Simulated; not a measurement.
# OC2N2H6, BLYP: a self-consistent calculation at fixed positions

Program: an electronic-structure code (development build), plane waves with its own PAW datasets. The system is an isolated atom, molecule or cluster in a periodic box.

## Input

Lengths are in Å, energies in eV and positions fractional. Keys for the starting density, mixing and convergence are left out.

```yaml
crystal:
  lattice:
    - [12.586331, 0.0, 0.0]
    - [0.0, 11.894239, 0.0]
    - [0.0, 0.0, 11.990375]
  atoms:
    - { symbol: O, position: [0.553313805, 0.505098673, 0.370022431] }
    - { symbol: C, position: [0.586205146, 0.545440227, 0.475473836] }
    - { symbol: "N", position: [0.500891232, 0.563443385, 0.554893563] }
    - { symbol: C, position: [0.40744072, 0.503016566, 0.500213636] }
    - { symbol: "N", position: [0.454280745, 0.454869779, 0.401342121] }
    - { symbol: H, position: [0.64749794, 0.485440665, 0.514632683] }
    - { symbol: H, position: [0.635062993, 0.626986859, 0.467465968] }
    - { symbol: H, position: [0.518219542, 0.513024115, 0.629977569] }
    - { symbol: H, position: [0.377093306, 0.439711166, 0.550348577] }
    - { symbol: H, position: [0.35250206, 0.565105639, 0.48082452] }
    - { symbol: H, position: [0.471349155, 0.373013141, 0.423656198] }
kpoints:
  mp_grid: { grid: [1, 1, 1], shift: [0.0, 0.0, 0.0] }
magnetization:
  spin_polarized: false
scf:
  occupations: { method: fixed }
  lower_state_search: "off"
hamiltonian:
  pseudopotentials: { kind: paw }
  xc: blyp
basis:
  ecutwfc: 420
```

## Result

- Free energy: -1936.1710 eV per cell, -176.0155 eV per atom (its zero depends on the PAW datasets)
- Valence electrons: 30
- k-points at the start of the run: 1
- Spin: not polarised

Electrons near each atom are the smooth valence density's integral over a sphere (radii in Å: O 0.95, C 1.06, N 1.02, H 0.66). The spheres may overlap, only waves up to 11 Å⁻¹ are summed, and the values aren't ionic charges.

| Atom | Electrons |
|---|---|
| O 1 | 5.89 |
| C 2 | 4.80 |
| N 3 | 5.35 |
| C 4 | 4.86 |
| N 5 | 5.49 |
| H 6 | 0.84 |
| H 7 | 0.82 |
| H 8 | 0.83 |
| H 9 | 0.96 |
| H 10 | 0.96 |
| H 11 | 0.96 |

Long-wave Fourier components of the smooth valence density, as its integral over the cell times exp(-iG·r), in electrons:

| h k l | d, Å | Re | Im |
|---|---|---|---|
| 1 0 0 | 12.586 | -26.1 | 0.44 |
| 0 0 1 | 11.990 | -25.4 | -5.89 |
| 0 1 0 | 11.894 | -27.6 | 2.04 |
| 1 0 1 | 8.681 | 22.9 | 5.21 |
| 1 0 -1 | 8.681 | 21.1 | -5.38 |
| 1 1 0 | 8.645 | 22.7 | -2.00 |
| 1 -1 0 | 8.645 | 25.5 | 1.30 |
| 0 1 1 | 8.444 | 22.1 | 3.52 |
| 0 1 -1 | 8.444 | 24.6 | -7.68 |
| 1 1 1 | 7.012 | -18.5 | -2.96 |
| 1 1 -1 | 7.012 | -19.4 | 6.33 |
| 1 -1 1 | 7.012 | -23.6 | -7.16 |
| 1 -1 -1 | 7.012 | -19.3 | 3.76 |
| 2 0 0 | 6.293 | 16.9 | -0.77 |

This state isn't known to be the ground state.
